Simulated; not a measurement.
# NaAuF6, r2SCAN with spin-orbit coupling: a self-consistent calculation at fixed positions

Program: an electronic-structure code (development build), plane waves with its own PAW datasets. The cell is a known structure type with other elements put in, at an estimated volume. It was generated, and needn't be a real material.

## Input

Lengths are in Å, energies in eV and positions fractional. Keys for the starting density, mixing and convergence are left out.

```yaml
crystal:
  lattice:
    - [3.587211, 2.071078, 2.333726]
    - [-3.587211, 2.071078, 2.333726]
    - [0.0, -4.142157, 2.333726]
  atoms:
    - { symbol: Na, position: [0.5, 0.5001, 0.5] }
    - { symbol: Au, position: [0.0, 0.0, 0.0] }
    - { symbol: F, position: [0.2787, 0.2787, 0.9493] }
    - { symbol: F, position: [0.9493, 0.2787, 0.2787] }
    - { symbol: F, position: [0.2787, 0.9493, 0.2787] }
    - { symbol: F, position: [0.0507, 0.7213, 0.7213] }
    - { symbol: F, position: [0.7213, 0.7213, 0.0507] }
    - { symbol: F, position: [0.7213, 0.0507, 0.7213] }
kpoints:
  mp_grid: { grid: [4, 4, 4], shift: [0.0, 0.0, 0.0] }
magnetization:
  noncollinear: true
  spin_orbit: true
scf:
  occupations: { method: fermi_dirac }
hamiltonian:
  pseudopotentials: { kind: paw_fr }
  xc: r2scan
basis:
  ecutwfc: 500
```

## Result

- Free energy: -19479.8106 eV per cell, -2434.9763 eV per atom (its zero depends on the PAW datasets)
- Energy extrapolated to zero smearing: -19479.8106 eV per cell
- Valence electrons: 70
- k-points at the start of the run: 24
- Spin: spinor wavefunctions, with every site's spin moment under 0.01 μB

Electrons near each atom are the smooth valence density's integral over a sphere (radii in Å: Na 1.40, Au 1.40, F 0.96). The spheres may overlap, only waves up to 11 Å⁻¹ are summed, and the values aren't ionic charges.

| Atom | Electrons |
|---|---|
| Na 1 | 8.10 |
| Au 2 | 19.98 |
| F 3 | 6.80 |
| F 4 | 6.80 |
| F 5 | 6.80 |
| F 6 | 6.80 |
| F 7 | 6.80 |
| F 8 | 6.80 |

Long-wave Fourier components of the smooth valence density, as its integral over the cell times exp(-iG·r), in electrons:

| h k l | d, Å | Re | Im |
|---|---|---|---|
| 0 0 1 | 4.647 | 14.7 | 0.00 |
| 1 0 0 | 4.647 | 14.7 | 0.00 |
| 0 1 0 | 4.647 | 14.7 | 0.00 |
| 1 0 -1 | 3.587 | 20.4 | 0.00 |
| 0 1 -1 | 3.587 | 20.4 | 0.00 |
| 1 -1 0 | 3.587 | 20.4 | 0.00 |
| 0 1 1 | 3.050 | 10.8 | 0.00 |
| 1 1 0 | 3.050 | 10.8 | 0.00 |
| 1 0 1 | 3.050 | 10.8 | 0.00 |
| 1 -1 -1 | 2.840 | 16.0 | 0.00 |
| 1 1 -1 | 2.840 | 16.0 | 0.00 |
| 1 -1 1 | 2.840 | 16.0 | 0.00 |
| 1 1 1 | 2.334 | -24.8 | 0.00 |
| 0 0 2 | 2.324 | 4.69 | 0.00 |

This state isn't known to be the ground state.
